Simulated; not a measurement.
# N2H8Cl2Pt4, r2SCAN: a self-consistent calculation at fixed positions

Program: an electronic-structure code (development build), plane waves with its own PAW datasets. The cell is a known structure type with other elements put in, at an estimated volume. It was generated, and needn't be a real material.

## Input

Lengths are in Å, energies in eV and positions fractional. Keys for the starting density, mixing and convergence are left out.

```yaml
crystal:
  lattice:
    - [6.743131, 0.0, 0.0]
    - [0.0, 6.743131, 0.0]
    - [0.0, 0.0, 4.012529]
  atoms:
    - { symbol: "N", position: [0.0, 0.0, 0.5] }
    - { symbol: "N", position: [0.5, 0.5, 0.5] }
    - { symbol: H, position: [0.03745, 0.113485, 0.319559] }
    - { symbol: H, position: [0.113485, 0.96255, 0.680441] }
    - { symbol: H, position: [0.96255, 0.886515, 0.319559] }
    - { symbol: H, position: [0.886515, 0.03745, 0.680441] }
    - { symbol: H, position: [0.53745, 0.386515, 0.680441] }
    - { symbol: H, position: [0.613485, 0.53745, 0.319559] }
    - { symbol: H, position: [0.46255, 0.613485, 0.680441] }
    - { symbol: H, position: [0.386515, 0.46255, 0.319559] }
    - { symbol: Cl, position: [0.0, 0.5, 0.8864] }
    - { symbol: Cl, position: [0.5, 0.0, 0.1136] }
    - { symbol: Pt, position: [0.357, 0.857, 0.878] }
    - { symbol: Pt, position: [0.857, 0.643, 0.122] }
    - { symbol: Pt, position: [0.643, 0.143, 0.878] }
    - { symbol: Pt, position: [0.143, 0.357, 0.122] }
kpoints:
  mp_grid: { grid: [3, 3, 5], shift: [0.5, 0.5, 0.0] }
magnetization:
  spin_polarized: false
scf:
  occupations: { method: fermi_dirac }
  lower_state_search: "off"
hamiltonian:
  pseudopotentials: { kind: paw }
  xc: r2scan
basis:
  ecutwfc: 500
```

## Result

- Free energy: -53183.1709 eV per cell, -3323.9482 eV per atom (its zero depends on the PAW datasets)
- Energy extrapolated to zero smearing: -53183.1705 eV per cell
- Valence electrons: 104
- k-points at the start of the run: 9
- Spin: not polarised

Electrons near each atom are the smooth valence density's integral over a sphere (radii in Å: N 1.02, H 0.66, Cl 1.28, Pt 1.40). The spheres may overlap, only waves up to 11 Å⁻¹ are summed, and the values aren't ionic charges.

| Atom | Electrons |
|---|---|
| N 1 | 5.49 |
| N 2 | 5.49 |
| H 3 | 0.88 |
| H 4 | 0.88 |
| H 5 | 0.88 |
| H 6 | 0.88 |
| H 7 | 0.88 |
| H 8 | 0.88 |
| H 9 | 0.88 |
| H 10 | 0.88 |
| Cl 11 | 10.21 |
| Cl 12 | 10.21 |
| Pt 13 | 18.20 |
| Pt 14 | 18.20 |
| Pt 15 | 18.20 |
| Pt 16 | 18.20 |

Long-wave Fourier components of the smooth valence density, as its integral over the cell times exp(-iG·r), in electrons:

| h k l | d, Å | Re | Im |
|---|---|---|---|
| 1 1 0 | 4.768 | -20.1 | 0.00 |
| 1 -1 0 | 4.768 | -20.1 | 0.00 |
| 0 0 1 | 4.013 | 35.6 | 0.00 |
| 0 1 1 | 3.448 | 0.00 | 16.3 |
| 0 1 -1 | 3.448 | 0.00 | -16.3 |
| 1 0 1 | 3.448 | 0.00 | -16.3 |
| 1 0 -1 | 3.448 | 0.00 | 16.3 |
| 0 2 0 | 3.372 | 7.42 | 0.00 |
| 2 0 0 | 3.372 | 7.42 | 0.00 |
| 1 1 1 | 3.070 | -26.2 | 19.0 |
| 1 1 -1 | 3.070 | -26.2 | -19.0 |
| 1 -1 1 | 3.070 | -26.2 | -19.0 |
| 1 -1 -1 | 3.070 | -26.2 | 19.0 |
| 1 2 0 | 3.016 | 33.6 | 0.00 |

This state isn't known to be the ground state.
